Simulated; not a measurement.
# CaSr, PBE: a self-consistent calculation at fixed positions

Program: an electronic-structure code (development build), plane waves with its own PAW datasets. The cell is a known structure type with other elements put in, then strained and with its atoms displaced. It was generated, and needn't be a real material.

## Input

Lengths are in Å, energies in eV and positions fractional. Keys for the starting density, mixing and convergence are left out.

```yaml
crystal:
  lattice:
    - [0.004898, 3.27093, 3.276191]
    - [3.273683, 0.002029, 3.27906]
    - [3.273136, 3.273252, 0.002576]
  atoms:
    - { symbol: Ca, position: [0.995708, 0.018472, 0.006949] }
    - { symbol: Sr, position: [0.499343, 0.460844, 0.517358] }
kpoints:
  mp_grid: { grid: [5, 5, 5], shift: [0.0, 0.5, 0.0] }
magnetization:
  spin_polarized: false
scf:
  occupations: { method: fermi_dirac }
  lower_state_search: "off"
hamiltonian:
  pseudopotentials: { kind: paw }
  xc: pbe
basis:
  ecutwfc: 420
```

## Result

- Free energy: -5359.7853 eV per cell, -2679.8926 eV per atom (its zero depends on the PAW datasets)
- Energy extrapolated to zero smearing: -5359.7648 eV per cell
- Valence electrons: 20
- k-points at the start of the run: 63
- Spin: not polarised

Electrons near each atom are the smooth valence density's integral over a sphere (radii in Å: Ca 1.40, Sr 1.40). The spheres may overlap, only waves up to 11 Å⁻¹ are summed, and the values aren't ionic charges.

| Atom | Electrons |
|---|---|
| Ca 1 | 8.51 |
| Sr 2 | 8.12 |

Long-wave Fourier components of the smooth valence density, as its integral over the cell times exp(-iG·r), in electrons:

| h k l | d, Å | Re | Im |
|---|---|---|---|
| 1 1 1 | 3.783 | 0.78 | -1.67 |
| 0 1 0 | 3.780 | 0.91 | -2.15 |
| 0 0 1 | 3.779 | 0.81 | 0.34 |
| 1 0 0 | 3.775 | 0.78 | 0.15 |
| 1 1 0 | 3.276 | 10.6 | 0.70 |
| 1 0 1 | 3.271 | 10.8 | -0.61 |
| 0 1 1 | 3.271 | 10.7 | -0.26 |
| 1 2 1 | 2.317 | 7.27 | 0.14 |
| 0 1 -1 | 2.315 | 7.43 | 0.81 |
| 2 1 1 | 2.315 | 7.58 | 0.00 |
| 1 1 2 | 2.314 | 7.56 | -0.67 |
| 1 0 -1 | 2.313 | 7.59 | 0.68 |
| 1 -1 0 | 2.311 | 7.49 | -0.15 |
| 2 2 1 | 1.976 | 1.37 | -1.66 |

This state isn't known to be the ground state.
